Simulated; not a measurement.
# YC2H, a composed functional +U: a self-consistent calculation at fixed positions

Program: an electronic-structure code (development build), plane waves with its own PAW datasets. The cell is a crystal's, with a point defect. It was generated, and needn't be a real material.

## Input

Lengths are in Å, energies in eV and positions fractional. Keys for the starting density, mixing and convergence are left out.

```yaml
crystal:
  lattice:
    - [7.5e-05, 3.844379, 3.0e-05]
    - [3.844343, 7.5e-05, -7.0e-06]
    - [1.922215, 1.922202, -3.234796]
  atoms:
    - { symbol: "Y", position: [0.007367, 0.009026, 0.990968] }
    - { symbol: C, position: [0.400983, 0.362839, 0.216606] }
    - { symbol: C, position: [0.598326, 0.592808, 0.791403] }
    - { symbol: H, position: [0.0484, 0.316206, 0.370597] }
kpoints:
  mp_grid: { grid: [5, 5, 6], shift: [0.0, 0.0, 0.0] }
magnetization:
  spin_polarized: false
scf:
  occupations: { method: fermi_dirac }
  lower_state_search: "off"
hamiltonian:
  pseudopotentials: { kind: paw }
  xc:
    exchange: { pbe: { weight: 1.0, kappa: 0.521, mu: 0.138 } }
    correlation: { pbe: { weight: 1.0, beta: 0.0583 } }
  hubbard:
    projectors: all-electron-ortho-atomic
    sites: [{ species: C, l: p, u_eff: 4.77 }]
basis:
  ecutwfc: 420
```

## Result

- Free energy: -4298.0599 eV per cell, -1074.5150 eV per atom (its zero depends on the PAW datasets)
- Energy extrapolated to zero smearing: -4298.0446 eV per cell
- Valence electrons: 20
- k-points at the start of the run: 76
- Spin: not polarised

Electrons near each atom are the smooth valence density's integral over a sphere (radii in Å: Y 1.40, C 1.06, H 0.66). The spheres may overlap, only waves up to 11 Å⁻¹ are summed, and the values aren't ionic charges.

| Atom | Electrons |
|---|---|
| Y 1 | 8.83 |
| C 2 | 4.23 |
| C 3 | 3.96 |
| H 4 | 0.79 |

Eigenvalues of the Hubbard occupation matrices (for one spin):

- C 2 2p: 0.51 0.52 0.63
- C 3 2p: 0.43 0.54 0.62

Long-wave Fourier components of the smooth valence density, as its integral over the cell times exp(-iG·r), in electrons:

| h k l | d, Å | Re | Im |
|---|---|---|---|
| 1 0 0 | 3.305 | 2.18 | -0.47 |
| 0 1 1 | 3.305 | 1.34 | 0.06 |
| 1 0 1 | 3.305 | 1.42 | -0.14 |
| 0 1 0 | 3.305 | 1.70 | -1.43 |
| 0 0 1 | 3.235 | 6.09 | -0.16 |
| 1 1 1 | 2.718 | 8.79 | 0.80 |
| 1 -1 0 | 2.718 | 8.72 | 0.00 |
| 1 1 0 | 2.081 | 3.30 | -0.47 |
| 1 1 2 | 2.081 | 4.00 | -0.19 |
| 1 -1 -1 | 2.081 | 3.62 | -0.46 |
| 1 -1 1 | 2.081 | 3.72 | -0.12 |
| 2 0 1 | 1.922 | 4.30 | -0.20 |
| 0 2 1 | 1.922 | 5.15 | 0.42 |
| 1 0 -1 | 1.881 | 3.02 | -0.01 |

This state isn't known to be the ground state.
